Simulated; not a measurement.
# Au2Rb2Ru2, PBE with spin-orbit coupling: a self-consistent calculation at fixed positions

Program: an electronic-structure code (development build), plane waves with its own PAW datasets. The cell is a known structure type with other elements put in, then strained and with its atoms displaced. It was generated, and needn't be a real material.

## Input

Lengths are in Å, energies in eV and positions fractional. Keys for the starting density, mixing and convergence are left out.

```yaml
crystal:
  lattice:
    - [3.27248, 4.012418, 0.028221]
    - [3.380285, -4.100167, -0.057029]
    - [0.028646, -0.069002, -6.406396]
  atoms:
    - { symbol: Au, position: [0.002282, 0.989641, 0.013374] }
    - { symbol: Au, position: [0.999671, 0.029992, 0.506045] }
    - { symbol: Rb, position: [0.376117, 0.62767, 0.739776] }
    - { symbol: Rb, position: [0.650384, 0.394364, 0.258807] }
    - { symbol: Ru, position: [0.789636, 0.200719, 0.744908], spin: 2, spin_axis: [0.37688, 0.15193, 0.91372] }
    - { symbol: Ru, position: [0.203292, 0.803096, 0.252801], spin: 2, spin_axis: [0.37688, 0.15193, 0.91372] }
kpoints:
  mp_grid: { grid: [4, 4, 3], shift: [0.0, 0.5, 0.0] }
magnetization:
  noncollinear: true
  spin_orbit: true
scf:
  occupations: { method: fermi_dirac, width: 0.1128 }
hamiltonian:
  pseudopotentials: { kind: paw_fr }
  xc: pbe
basis:
  ecutwfc: 420
```

## Result

- Free energy: -44660.9553 eV per cell, -7443.4926 eV per atom (its zero depends on the PAW datasets)
- Energy extrapolated to zero smearing: -44660.8522 eV per cell
- Valence electrons: 88
- k-points at the start of the run: 48
- Spin: spinor wavefunctions
- Total spin moment of the cell: about (3.9, 0.1, 0.0) μB

Electrons near each atom are the smooth valence density's integral over a sphere (radii in Å: Au 1.40, Rb 1.40, Ru 1.40). The spheres may overlap, only waves up to 11 Å⁻¹ are summed, and the values aren't ionic charges. The spin moments are the program's own, under a smooth weight round each atom that overlaps its neighbours', so an atom can show some of a neighbour's spin and they needn't add up to the total.

| Atom | Electrons | Spin moment (x, y, z), μB |
|---|---|---|
| Au 1 | 18.23 | 0.23, 0.01, 0.00 |
| Au 2 | 18.19 | 0.22, 0.01, 0.00 |
| Rb 3 | 7.49 | 0.01, 0.00, 0.00 |
| Rb 4 | 7.50 | 0.01, 0.00, 0.00 |
| Ru 5 | 15.32 | 1.31, 0.04, 0.03 |
| Ru 6 | 15.36 | 1.29, 0.03, 0.00 |

Long-wave Fourier components of the smooth valence density, as its integral over the cell times exp(-iG·r), in electrons:

| h k l | d, Å | Re | Im |
|---|---|---|---|
| 0 0 1 | 6.405 | -1.63 | -0.79 |
| 0 1 0 | 5.210 | 30.5 | -1.39 |
| 1 0 0 | 5.077 | 30.5 | 0.67 |
| 0 1 1 | 4.082 | 15.9 | 3.34 |
| 1 -1 0 | 4.054 | 8.42 | 0.91 |
| 0 1 -1 | 4.003 | -14.7 | 4.16 |
| 1 0 -1 | 3.992 | 14.6 | 1.45 |
| 1 0 1 | 3.966 | -14.1 | -2.25 |
| 1 -1 -1 | 3.459 | 22.8 | -2.71 |
| 1 -1 1 | 3.394 | -21.2 | -4.42 |
| 1 1 0 | 3.325 | 55.1 | -2.89 |
| 0 0 2 | 3.203 | -4.94 | -3.39 |
| 1 1 1 | 2.962 | -2.64 | 2.36 |
| 1 1 -1 | 2.941 | 1.02 | 3.13 |

This state isn't known to be the ground state.
